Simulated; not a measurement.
# Cl7Zn2Rb3, a composed functional: a self-consistent calculation at fixed positions

Program: an electronic-structure code (development build), plane waves with its own PAW datasets. The cell is a known structure type with other elements put in, at an estimated volume, with no exact symmetry. It was generated, and needn't be a real material.

## Input

Lengths are in Å, energies in eV and positions fractional. Keys for the starting density, mixing and convergence are left out.

```yaml
crystal:
  lattice:
    - [-0.1519642, 5.11643733, -0.02900053]
    - [5.1388732, -0.1519642, -0.10540621]
    - [2.76625795, 2.55729294, -13.33231437]
  atoms:
    - { symbol: Cl, position: [0.001, 0.043313, 0.993093] }
    - { symbol: Zn, position: [0.363184, 0.419041, 0.220856] }
    - { symbol: Zn, position: [0.602389, 0.585586, 0.795053] }
    - { symbol: Cl, position: [0.63387, 0.085407, 0.802476] }
    - { symbol: Cl, position: [0.105571, 0.558011, 0.817269] }
    - { symbol: Cl, position: [0.385834, 0.843796, 0.170744] }
    - { symbol: Cl, position: [0.940929, 0.387911, 0.17649] }
    - { symbol: Cl, position: [0.283205, 0.261172, 0.396113] }
    - { symbol: Cl, position: [0.712736, 0.60234, 0.626284] }
    - { symbol: Rb, position: [0.503733, 0.532643, 0.001932] }
    - { symbol: Rb, position: [0.176246, 0.19116, 0.641988] }
    - { symbol: Rb, position: [0.854475, 0.817501, 0.339553] }
kpoints:
  mp_grid: { grid: [4, 4, 2], shift: [0.0, 0.0, 0.0] }
magnetization:
  spin_polarized: false
scf:
  occupations: { method: gaussian, width: 0.1464 }
  lower_state_search: "off"
hamiltonian:
  pseudopotentials: { kind: paw }
  xc:
    exchange: { pbe: { weight: 1.0, kappa: 1.105, mu: 0.2649 } }
    correlation: { pbe: { weight: 1.0, beta: 0.0785 } }
basis:
  ecutwfc: 420
```

## Result

- Free energy: -24211.5863 eV per cell, -2017.6322 eV per atom (its zero depends on the PAW datasets)
- Energy extrapolated to zero smearing: -24211.5739 eV per cell
- Valence electrons: 100
- k-points at the start of the run: 20
- Spin: not polarised

Electrons near each atom are the smooth valence density's integral over a sphere (radii in Å: Cl 1.28, Zn 1.40, Rb 1.40). The spheres may overlap, only waves up to 11 Å⁻¹ are summed, and the values aren't ionic charges.

| Atom | Electrons |
|---|---|
| Cl 1 | 6.19 |
| Zn 2 | 11.29 |
| Zn 3 | 11.01 |
| Cl 4 | 6.22 |
| Cl 5 | 6.21 |
| Cl 6 | 6.30 |
| Cl 7 | 6.23 |
| Cl 8 | 6.24 |
| Cl 9 | 6.27 |
| Rb 10 | 7.48 |
| Rb 11 | 7.46 |
| Rb 12 | 7.46 |

Long-wave Fourier components of the smooth valence density, as its integral over the cell times exp(-iG·r), in electrons:

| h k l | d, Å | Re | Im |
|---|---|---|---|
| 0 0 1 | 13.256 | 12.1 | 0.72 |
| 0 0 2 | 6.628 | -24.9 | -0.22 |
| 0 1 1 | 5.075 | -9.32 | 1.82 |
| 1 0 1 | 5.029 | -19.2 | -1.86 |
| 1 0 0 | 5.005 | -9.24 | -3.12 |
| 0 1 0 | 4.997 | -19.7 | -2.10 |
| 0 1 2 | 4.518 | 8.06 | 0.97 |
| 1 0 2 | 4.449 | 2.09 | -0.55 |
| 0 0 3 | 4.419 | -3.51 | 0.15 |
| 1 0 -1 | 4.398 | 8.41 | 3.47 |
| 0 1 -1 | 4.358 | -0.72 | 4.96 |
| 0 1 3 | 3.765 | 15.4 | -5.20 |
| 1 -1 0 | 3.733 | 28.4 | 5.63 |
| 1 0 3 | 3.704 | 16.4 | 4.70 |

This state isn't known to be the ground state.
